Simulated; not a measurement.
# Fe4P4, a composed functional: a self-consistent calculation at fixed positions

Program: an electronic-structure code (development build), plane waves with its own PAW datasets. The cell is strained, with displaced atoms. It was generated, and needn't be a real material.

## Input

Lengths are in Å, energies in eV and positions fractional. Keys for the starting density, mixing and convergence are left out.

```yaml
crystal:
  lattice:
    - [5.029392, -0.008527, 0.022539]
    - [-0.005437, 3.209847, -0.0432]
    - [0.025174, -0.075676, 5.901735]
  atoms:
    - { symbol: Fe, position: [0.973968, 0.274299, 0.1982] }
    - { symbol: Fe, position: [0.529229, 0.784023, 0.721981] }
    - { symbol: Fe, position: [0.493501, 0.253269, 0.308721] }
    - { symbol: Fe, position: [0.048306, 0.802438, 0.828789] }
    - { symbol: P, position: [0.217468, 0.300985, 0.531251] }
    - { symbol: P, position: [0.337657, 0.781744, 0.100456] }
    - { symbol: P, position: [0.76848, 0.238799, 0.942925] }
    - { symbol: P, position: [0.821155, 0.705094, 0.382135] }
kpoints:
  mp_grid: { grid: [4, 6, 3], shift: [0.0, 0.5, 0.0] }
magnetization:
  spin_polarized: false
scf:
  occupations: { method: fermi_dirac, width: 0.0335 }
  lower_state_search: "off"
hamiltonian:
  pseudopotentials: { kind: paw }
  xc: { exchange: b88, correlation: pbe }
basis:
  ecutwfc: 420
```

## Result

- Free energy: -20986.5986 eV per cell, -2623.3248 eV per atom (its zero depends on the PAW datasets)
- Energy extrapolated to zero smearing: -20986.5820 eV per cell
- Valence electrons: 84
- k-points at the start of the run: 36
- Spin: not polarised

Electrons near each atom are the smooth valence density's integral over a sphere (radii in Å: Fe 1.40, P 1.39). The spheres may overlap, only waves up to 11 Å⁻¹ are summed, and the values aren't ionic charges.

| Atom | Electrons |
|---|---|
| Fe 1 | 17.43 |
| Fe 2 | 15.97 |
| Fe 3 | 17.07 |
| Fe 4 | 16.36 |
| P 5 | 5.36 |
| P 6 | 5.21 |
| P 7 | 5.98 |
| P 8 | 5.55 |

Long-wave Fourier components of the smooth valence density, as its integral over the cell times exp(-iG·r), in electrons:

| h k l | d, Å | Re | Im |
|---|---|---|---|
| 0 0 1 | 5.900 | 3.90 | -3.00 |
| 1 0 0 | 5.029 | 0.20 | 0.33 |
| 1 0 1 | 3.844 | 17.1 | -1.40 |
| 1 0 -1 | 3.811 | 12.2 | 1.45 |
| 0 1 0 | 3.209 | 3.68 | -0.93 |
| 0 0 2 | 2.950 | -30.9 | 6.96 |
| 0 1 -1 | 2.851 | 40.2 | -3.68 |
| 0 1 1 | 2.788 | -35.8 | 11.0 |
| 1 -1 0 | 2.709 | -3.20 | -0.03 |
| 1 1 0 | 2.701 | 1.78 | -1.89 |
| 1 0 2 | 2.554 | 5.37 | -1.94 |
| 1 0 -2 | 2.535 | 2.19 | -1.11 |
| 2 0 0 | 2.515 | 34.6 | -3.35 |
| 1 -1 1 | 2.487 | -6.18 | 2.95 |

This state isn't known to be the ground state.
